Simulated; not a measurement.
# Ta2Nd2O8, PBE: a self-consistent calculation at fixed positions

Program: an electronic-structure code (development build), plane waves with its own PAW datasets. The cell is strained, with displaced atoms. It was generated, and needn't be a real material.

## Input

Lengths are in Å, energies in eV and positions fractional. Keys for the starting density, mixing and convergence are left out.

```yaml
crystal:
  lattice:
    - [-0.070604, 5.27106, -0.020679]
    - [5.153502, -0.070604, -0.028142]
    - [2.571692, 2.62245, -5.636844]
  atoms:
    - { symbol: Ta, position: [0.377759, 0.118641, 0.759864] }
    - { symbol: Ta, position: [0.616898, 0.870486, 0.257253] }
    - { symbol: Nd, position: [0.881779, 0.613786, 0.747397] }
    - { symbol: Nd, position: [0.11236, 0.382159, 0.246638] }
    - { symbol: O, position: [0.210952, 0.364346, 0.589063] }
    - { symbol: O, position: [0.865788, 0.211813, 0.101977] }
    - { symbol: O, position: [0.716703, 0.041309, 0.581817] }
    - { symbol: O, position: [0.527697, 0.71473, 0.076001] }
    - { symbol: O, position: [0.795396, 0.62917, 0.414903] }
    - { symbol: O, position: [0.125049, 0.778355, 0.939529] }
    - { symbol: O, position: [0.28713, 0.965019, 0.416021] }
    - { symbol: O, position: [0.434689, 0.278461, 0.938932] }
kpoints:
  mp_grid: { grid: [4, 4, 3], shift: [0.5, 0.0, 0.0] }
magnetization:
  spin_polarized: false
scf:
  occupations: { method: fermi_dirac }
  lower_state_search: "off"
hamiltonian:
  pseudopotentials: { kind: paw }
  xc: pbe
basis:
  ecutwfc: 420
```

## Result

- Free energy: -39079.6674 eV per cell, -3256.6390 eV per atom (its zero depends on the PAW datasets)
- Energy extrapolated to zero smearing: -39079.0511 eV per cell
- Valence electrons: 102
- k-points at the start of the run: 24
- Spin: not polarised

Electrons near each atom are the smooth valence density's integral over a sphere (radii in Å: Ta 1.40, Nd 1.40, O 0.95). The spheres may overlap, only waves up to 11 Å⁻¹ are summed, and the values aren't ionic charges.

| Atom | Electrons |
|---|---|
| Ta 1 | 12.55 |
| Ta 2 | 12.46 |
| Nd 3 | 11.56 |
| Nd 4 | 11.70 |
| O 5 | 5.80 |
| O 6 | 5.85 |
| O 7 | 5.78 |
| O 8 | 5.79 |
| O 9 | 5.82 |
| O 10 | 5.84 |
| O 11 | 5.80 |
| O 12 | 5.84 |

Long-wave Fourier components of the smooth valence density, as its integral over the cell times exp(-iG·r), in electrons:

| h k l | d, Å | Re | Im |
|---|---|---|---|
| 0 0 1 | 5.612 | 0.78 | -1.74 |
| 1 0 1 | 4.785 | 1.58 | -2.68 |
| 1 0 0 | 4.755 | -1.31 | -1.01 |
| 0 1 1 | 4.702 | 1.91 | -0.20 |
| 0 1 0 | 4.663 | 1.92 | -0.08 |
| 1 -1 0 | 3.735 | -2.67 | 0.22 |
| 1 1 1 | 3.635 | -0.65 | -0.80 |
| 1 -1 -1 | 3.112 | -27.2 | -1.30 |
| 1 -1 1 | 3.106 | 24.6 | 0.30 |
| 1 1 2 | 3.070 | 27.3 | -0.35 |
| 1 0 2 | 3.062 | 4.66 | -3.30 |
| 0 1 2 | 3.043 | -6.33 | 2.31 |
| 1 0 -1 | 3.039 | -7.38 | -1.86 |
| 1 1 0 | 3.032 | -27.4 | -0.75 |

This state isn't known to be the ground state.
